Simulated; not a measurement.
# Gd2La6B2, PBE: a self-consistent calculation at fixed positions

Program: an electronic-structure code (development build), plane waves with its own PAW datasets. The cell is a known structure type with other elements put in, at an estimated volume. It was generated, and needn't be a real material.

## Input

Lengths are in Å, energies in eV and positions fractional. Keys for the starting density, mixing and convergence are left out.

```yaml
crystal:
  lattice:
    - [4.90039114, 0.0, 0.0]
    - [0.0, 9.80078228, 0.0]
    - [0.0, 0.0, 4.90039114]
  atoms:
    - { symbol: Gd, position: [0.0, 0.0, 0.0], spin: 7.0 }
    - { symbol: Gd, position: [0.0, 0.5, 0.0], spin: -7.0 }
    - { symbol: La, position: [0.0, 0.25, 0.5] }
    - { symbol: La, position: [0.0, 0.75, 0.5] }
    - { symbol: La, position: [0.5, 0.0, 0.5] }
    - { symbol: La, position: [0.5, 0.5, 0.5] }
    - { symbol: La, position: [0.5, 0.25, 0.0] }
    - { symbol: La, position: [0.5, 0.75, 0.0] }
    - { symbol: B, position: [0.5, 0.25, 0.5] }
    - { symbol: B, position: [0.5, 0.75, 0.5] }
kpoints:
  mp_grid: { grid: [4, 2, 4], shift: [0.5, 0.0, 0.5] }
magnetization:
  spin_polarized: true
scf:
  occupations: { method: fermi_dirac }
hamiltonian:
  pseudopotentials: { kind: paw }
  xc: pbe
basis:
  ecutwfc: 420
```

## Result

- Free energy: -56471.1082 eV per cell, -5647.1108 eV per atom (its zero depends on the PAW datasets)
- Energy extrapolated to zero smearing: -56470.8802 eV per cell
- Valence electrons: 108
- k-points at the start of the run: 6
- Spin: collinear
- Total spin moment of the cell: about 0.0 μB

Electrons near each atom are the smooth valence density's integral over a sphere (radii in Å: Gd 1.40, La 1.40, B 1.15). The spheres may overlap, only waves up to 11 Å⁻¹ are summed, and the values aren't ionic charges. The spin moments are the program's own, from other spheres that don't overlap.

| Atom | Electrons | Spin moment, μB |
|---|---|---|
| Gd 1 | 15.90 | 7.32 |
| Gd 2 | 15.90 | -7.32 |
| La 3 | 8.56 | 0.00 |
| La 4 | 8.56 | 0.00 |
| La 5 | 8.57 | 0.03 |
| La 6 | 8.57 | -0.03 |
| La 7 | 8.56 | 0.00 |
| La 8 | 8.56 | 0.00 |
| B 9 | 3.04 | 0.00 |
| B 10 | 3.04 | 0.00 |

Long-wave Fourier components of the smooth valence density, as its integral over the cell times exp(-iG·r), in electrons:

| h k l | d, Å | Re | Im |
|---|---|---|---|
| 0 0 1 | 4.900 | 9.00 | 0.00 |
| 0 2 0 | 4.900 | 9.00 | 0.00 |
| 1 0 0 | 4.900 | 9.00 | 0.00 |
| 0 2 1 | 3.465 | 16.9 | 0.00 |
| 0 2 -1 | 3.465 | 16.9 | 0.00 |
| 1 0 1 | 3.465 | 16.9 | 0.00 |
| 1 0 -1 | 3.465 | 16.9 | 0.00 |
| 1 2 0 | 3.465 | 16.9 | 0.00 |
| 1 -2 0 | 3.465 | 16.9 | 0.00 |
| 1 2 1 | 2.829 | 38.5 | 0.00 |
| 1 2 -1 | 2.829 | 38.5 | 0.00 |
| 1 -2 1 | 2.829 | 38.5 | 0.00 |
| 1 -2 -1 | 2.829 | 38.5 | 0.00 |
| 0 0 2 | 2.450 | 34.9 | 0.00 |

This state isn't known to be the ground state.
